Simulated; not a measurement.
# SeRb2Br6, HSE06: a self-consistent calculation at fixed positions

Program: an electronic-structure code (development build), plane waves with its own PAW datasets. The cell is a known structure type with other elements put in, at an estimated volume. It was generated, and needn't be a real material.

## Input

Lengths are in Å, energies in eV and positions fractional. Keys for the starting density, mixing and convergence are left out.

```yaml
crystal:
  lattice:
    - [0.0, 5.094562, 5.094562]
    - [5.094562, 0.0, 5.094562]
    - [5.094562, 5.094562, 0.0]
  atoms:
    - { symbol: Se, position: [0.0, 0.0, 0.0] }
    - { symbol: Rb, position: [0.25, 0.25, 0.25] }
    - { symbol: Rb, position: [0.75, 0.75, 0.75] }
    - { symbol: Br, position: [0.76, 0.24, 0.24] }
    - { symbol: Br, position: [0.24, 0.76, 0.24] }
    - { symbol: Br, position: [0.24, 0.76, 0.76] }
    - { symbol: Br, position: [0.76, 0.24, 0.76] }
    - { symbol: Br, position: [0.24, 0.24, 0.76] }
    - { symbol: Br, position: [0.76, 0.76, 0.24] }
kpoints:
  mp_grid: { grid: [2, 2, 2], shift: [0, 0, 0] }
magnetization:
  spin_polarized: false
scf:
  occupations: { method: gaussian, width: 0.0492 }
hamiltonian:
  pseudopotentials: { kind: paw }
  xc: hse06
basis:
  ecutwfc: 420
```

## Result

The hybrid ran on the mesh above. Its free energy and density were then corrected to a 3×3×3 mesh, by adding the change that a PBE run showed between the two meshes.

- Free energy: -28727.9090 eV per cell, -3191.9899 eV per atom (its zero depends on the PAW datasets)
- Valence electrons: 76
- k-points at the start of the run: 3
- Spin: not polarised

Electrons near each atom are the smooth valence density's integral over a sphere (radii in Å: Se 1.40, Rb 1.40, Br 1.40). The spheres may overlap, only waves up to 11 Å⁻¹ are summed, and the values aren't ionic charges.

| Atom | Electrons |
|---|---|
| Se 1 | 15.09 |
| Rb 2 | 7.46 |
| Rb 3 | 7.46 |
| Br 4 | 6.13 |
| Br 5 | 6.13 |
| Br 6 | 6.13 |
| Br 7 | 6.13 |
| Br 8 | 6.13 |
| Br 9 | 6.13 |

Long-wave Fourier components of the smooth valence density, as its integral over the cell times exp(-iG·r), in electrons:

| h k l | d, Å | Re | Im |
|---|---|---|---|
| 0 0 1 | 5.883 | 16.1 | 0.00 |
| 0 1 0 | 5.883 | 16.1 | 0.00 |
| 1 0 0 | 5.883 | 16.1 | 0.00 |
| 1 1 1 | 5.883 | 16.1 | 0.00 |
| 0 1 1 | 5.095 | 10.7 | 0.00 |
| 1 0 1 | 5.095 | 10.7 | 0.00 |
| 1 1 0 | 5.095 | 10.7 | 0.00 |
| 0 1 -1 | 3.602 | 14.3 | 0.00 |
| 1 0 -1 | 3.602 | 14.3 | 0.00 |
| 1 1 2 | 3.602 | 14.3 | 0.00 |
| 1 2 1 | 3.602 | 14.3 | 0.00 |
| 1 -1 0 | 3.602 | 14.3 | 0.00 |
| 2 1 1 | 3.602 | 14.3 | 0.00 |
| 0 1 2 | 3.072 | 10.4 | 0.00 |

This state isn't known to be the ground state.
